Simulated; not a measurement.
# TmBi2BrO4Ti2Gd2Si2, a composed functional: a self-consistent calculation at fixed positions

Program: an electronic-structure code (development build), plane waves with its own PAW datasets. The cell is a stack of two films. It was generated, and needn't be a real material.

## Input

Lengths are in Å, energies in eV and positions fractional. Keys for the starting density, mixing and convergence are left out.

```yaml
crystal:
  lattice:
    - [8.267761, 0.120616, 0.086258]
    - [0.056786, 3.890698, 0.001527]
    - [0.086065, 0.003236, 8.354441]
  atoms:
    - { symbol: Tm, position: [0.662566, 0.510345, 0.115906] }
    - { symbol: Bi, position: [0.411894, 0.031138, 0.371149] }
    - { symbol: Bi, position: [0.952453, 0.041251, 0.362687] }
    - { symbol: Br, position: [0.178429, 0.554521, 0.119371] }
    - { symbol: O, position: [0.502233, 0.046822, 0.1292] }
    - { symbol: O, position: [0.533552, 0.550363, 0.373322] }
    - { symbol: O, position: [0.808552, 0.032107, 0.133042] }
    - { symbol: O, position: [0.811942, 0.529685, 0.372398] }
    - { symbol: Ti, position: [0.316205, 0.256348, 0.857005] }
    - { symbol: Ti, position: [0.30901, 0.709824, 0.650381] }
    - { symbol: Gd, position: [0.967796, 0.703372, 0.88678] }
    - { symbol: Gd, position: [0.692908, 0.196666, 0.640246] }
    - { symbol: Si, position: [0.524963, 0.697565, 0.876777] }
    - { symbol: Si, position: [0.059179, 0.237936, 0.624841] }
kpoints:
  mp_grid: { grid: [2, 5, 2], shift: [0.5, 0.0, 0.0] }
magnetization:
  spin_polarized: false
scf:
  occupations: { method: fermi_dirac, width: 0.0429 }
  lower_state_search: standard
hamiltonian:
  pseudopotentials: { kind: paw }
  xc: { exchange: r2scan, correlation: pbe }
basis:
  ecutwfc: 500
```

## Result

- Free energy: -67767.0930 eV per cell, -4840.5066 eV per atom (its zero depends on the PAW datasets)
- Energy extrapolated to zero smearing: -67767.0362 eV per cell
- Valence electrons: 152
- k-points at the start of the run: 10
- Spin: not polarised

Electrons near each atom are the smooth valence density's integral over a sphere (radii in Å: Tm 1.40, Bi 1.40, Br 1.40, O 0.95, Ti 1.40, Gd 1.40, Si 1.40). The spheres may overlap, only waves up to 11 Å⁻¹ are summed, and the values aren't ionic charges.

| Atom | Electrons |
|---|---|
| Tm 1 | 21.06 |
| Bi 2 | 12.91 |
| Bi 3 | 12.84 |
| Br 4 | 6.22 |
| O 5 | 5.67 |
| O 6 | 5.69 |
| O 7 | 5.68 |
| O 8 | 5.64 |
| Ti 9 | 10.87 |
| Ti 10 | 10.88 |
| Gd 11 | 15.88 |
| Gd 12 | 15.82 |
| Si 13 | 3.52 |
| Si 14 | 3.41 |

Long-wave Fourier components of the smooth valence density, as its integral over the cell times exp(-iG·r), in electrons:

| h k l | d, Å | Re | Im |
|---|---|---|---|
| 0 0 1 | 8.353 | 4.78 | -9.56 |
| 1 0 0 | 8.264 | -12.7 | 19.3 |
| 1 0 1 | 5.936 | 20.9 | 12.9 |
| 1 0 -1 | 5.815 | -14.1 | -3.51 |
| 0 0 2 | 4.176 | -6.53 | -1.96 |
| 2 0 0 | 4.132 | -2.33 | 7.18 |
| 0 1 0 | 3.889 | -5.05 | -2.05 |
| 1 0 2 | 3.759 | 23.2 | 24.1 |
| 2 0 1 | 3.734 | -4.75 | -23.1 |
| 1 0 -2 | 3.697 | -18.1 | -17.5 |
| 2 0 -1 | 3.673 | 3.26 | -1.73 |
| 1 1 0 | 3.559 | 11.9 | 2.28 |
| 0 1 1 | 3.526 | -19.0 | 8.47 |
| 0 1 -1 | 3.526 | -18.6 | 10.9 |

This state isn't known to be the ground state.
